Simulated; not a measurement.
# Ag2F6Rb3Au3Se2, PBE: a self-consistent calculation at fixed positions

Program: an electronic-structure code (development build), plane waves with its own PAW datasets. The cell is a stack of two films. It was generated, and needn't be a real material.

## Input

Lengths are in Å, energies in eV and positions fractional. Keys for the starting density, mixing and convergence are left out.

```yaml
crystal:
  lattice:
    - [6.193341, -0.219963, 0.226623]
    - [-3.196375, 5.619106, -0.108215]
    - [0.391031, 0.003369, 10.849739]
  atoms:
    - { symbol: Ag, position: [0.00361, 0.216805, 0.050037] }
    - { symbol: Ag, position: [0.347407, 0.878444, 0.312355] }
    - { symbol: F, position: [0.201444, 0.048889, 0.171699] }
    - { symbol: F, position: [0.497949, 0.718482, 0.413584] }
    - { symbol: Rb, position: [0.997262, 0.224679, 0.420016] }
    - { symbol: Rb, position: [0.663718, 0.514982, 0.167335] }
    - { symbol: F, position: [0.140541, 0.524794, 0.16727] }
    - { symbol: F, position: [0.040262, 0.749453, 0.403837] }
    - { symbol: F, position: [0.491125, 0.235197, 0.43141] }
    - { symbol: F, position: [0.655606, 0.026298, 0.192531] }
    - { symbol: Au, position: [0.015366, 0.924221, 0.695896] }
    - { symbol: Au, position: [0.512993, 0.445367, 0.707162] }
    - { symbol: Au, position: [0.991424, 0.413379, 0.706997] }
    - { symbol: Rb, position: [0.520075, 0.921134, 0.941855] }
    - { symbol: Se, position: [0.215237, 0.279021, 0.851642] }
    - { symbol: Se, position: [0.853457, 0.601607, 0.550389] }
kpoints:
  mp_grid: { grid: [4, 3, 2], shift: [0.5, 0.0, 0.5] }
magnetization:
  spin_polarized: false
scf:
  occupations: { method: cold, width: 0.0679 }
  lower_state_search: "off"
hamiltonian:
  pseudopotentials: { kind: paw }
  xc: pbe
basis:
  ecutwfc: 420
```

## Result

- Free energy: -80219.0931 eV per cell, -5013.6933 eV per atom (its zero depends on the PAW datasets)
- Energy extrapolated to zero smearing: -80219.0931 eV per cell
- Valence electrons: 196
- k-points at the start of the run: 12
- Spin: not polarised

Electrons near each atom are the smooth valence density's integral over a sphere (radii in Å: Ag 1.40, F 0.96, Rb 1.40, Au 1.40, Se 1.40). The spheres may overlap, only waves up to 11 Å⁻¹ are summed, and the values aren't ionic charges.

| Atom | Electrons |
|---|---|
| Ag 1 | 18.09 |
| Ag 2 | 18.30 |
| F 3 | 6.63 |
| F 4 | 6.64 |
| Rb 5 | 7.46 |
| Rb 6 | 7.44 |
| F 7 | 6.67 |
| F 8 | 6.80 |
| F 9 | 6.62 |
| F 10 | 6.69 |
| Au 11 | 17.86 |
| Au 12 | 18.13 |
| Au 13 | 17.77 |
| Rb 14 | 7.47 |
| Se 15 | 15.57 |
| Se 16 | 15.45 |

Long-wave Fourier components of the smooth valence density, as its integral over the cell times exp(-iG·r), in electrons:

| h k l | d, Å | Re | Im |
|---|---|---|---|
| 0 0 1 | 10.828 | -15.1 | 9.69 |
| 1 -1 0 | 5.514 | 7.68 | -0.76 |
| 0 1 0 | 5.502 | -7.30 | -15.4 |
| 0 0 2 | 5.414 | -28.6 | -14.1 |
| 1 0 0 | 5.266 | 26.5 | -17.1 |
| 1 -1 1 | 5.043 | 14.0 | 73.2 |
| 0 1 1 | 4.914 | 32.6 | -59.9 |
| 0 1 -1 | 4.896 | -4.16 | -1.04 |
| 1 0 1 | 4.860 | -4.25 | 9.33 |
| 1 -1 -1 | 4.794 | 0.32 | 0.73 |
| 1 0 -1 | 4.621 | 9.89 | -32.9 |
| 1 -1 2 | 3.990 | -11.2 | -1.16 |
| 1 0 2 | 3.902 | 32.6 | -11.0 |
| 0 1 2 | 3.868 | -4.17 | 15.6 |

This state isn't known to be the ground state.
